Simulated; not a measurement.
# Cu2S2Fe2O2, PBE +U: a self-consistent calculation at fixed positions

Program: an electronic-structure code (development build), plane waves with its own PAW datasets. The cell matches entry 7129253 of the Crystallography Open Database, at 1.049 times its volume per atom.

## Input

Lengths are in Å, energies in eV and positions fractional. Keys for the starting density, mixing and convergence are left out.

```yaml
crystal:
  lattice:
    - [3.88306447, 0.0, 0.0]
    - [0.0, 3.88306447, 0.0]
    - [0.0, 0.0, 8.78335183]
  atoms:
    - { symbol: Cu, position: [0.75, 0.25, 0.5], spin: 1.0 }
    - { symbol: Cu, position: [0.25, 0.75, 0.5], spin: -1.0 }
    - { symbol: S, position: [0.25, 0.25, 0.3442] }
    - { symbol: S, position: [0.75, 0.75, 0.6558] }
    - { symbol: Fe, position: [0.25, 0.75, 0.0], spin: 4.0 }
    - { symbol: Fe, position: [0.75, 0.25, 0.0], spin: -4.0 }
    - { symbol: O, position: [0.25, 0.25, 0.9256] }
    - { symbol: O, position: [0.75, 0.75, 0.0744] }
kpoints:
  mp_grid: { grid: [5, 5, 2], shift: [0.0, 0.0, 0.5] }
magnetization:
  spin_polarized: true
scf:
  occupations: { method: fermi_dirac, width: 0.0544 }
hamiltonian:
  pseudopotentials: { kind: paw }
  xc: pbe
  hubbard:
    projectors: all-electron-ortho-atomic
    sites:
      - { species: Cu, l: d, u: 6.04, j: 0.42 }
      - { species: Fe, l: d, u: 3.08, j: 0.58 }
basis:
  ecutwfc: 420
```

## Result

- Free energy: -25145.0640 eV per cell, -3143.1330 eV per atom (its zero depends on the PAW datasets)
- Energy extrapolated to zero smearing: -25145.0380 eV per cell
- Valence electrons: 94
- k-points at the start of the run: 6
- Spin: collinear
- Total spin moment of the cell: about 0.0 μB

Electrons near each atom are the smooth valence density's integral over a sphere (radii in Å: Cu 1.40, S 1.32, Fe 1.40, O 0.95). The spheres may overlap, only waves up to 11 Å⁻¹ are summed, and the values aren't ionic charges. The spin moments are the program's own, from other spheres that don't overlap.

| Atom | Electrons | Spin moment, μB |
|---|---|---|
| Cu 1 | 18.66 | 0.00 |
| Cu 2 | 18.66 | 0.00 |
| S 3 | 5.24 | 0.00 |
| S 4 | 5.24 | 0.00 |
| Fe 5 | 15.45 | 3.35 |
| Fe 6 | 15.45 | -3.35 |
| O 7 | 5.66 | 0.00 |
| O 8 | 5.66 | 0.00 |

Long-wave Fourier components of the smooth valence density, as its integral over the cell times exp(-iG·r), in electrons:

| h k l | d, Å | Re | Im |
|---|---|---|---|
| 0 0 1 | 8.783 | -2.03 | 0.00 |
| 0 0 2 | 4.392 | 62.6 | 0.00 |
| 0 1 1 | 3.551 | -0.98 | 0.00 |
| 0 1 -1 | 3.551 | 0.98 | 0.00 |
| 1 0 1 | 3.551 | -0.98 | 0.00 |
| 1 0 -1 | 3.551 | 0.98 | 0.00 |
| 0 0 3 | 2.928 | -0.37 | 0.00 |
| 0 1 2 | 2.909 | 11.6 | 0.00 |
| 0 1 -2 | 2.909 | -11.6 | 0.00 |
| 1 0 2 | 2.909 | 11.6 | 0.00 |
| 1 0 -2 | 2.909 | -11.6 | 0.00 |
| 1 1 0 | 2.746 | 36.6 | 0.00 |
| 1 -1 0 | 2.746 | -36.6 | 0.00 |
| 1 1 1 | 2.621 | -11.5 | 0.00 |

This state isn't known to be the ground state.
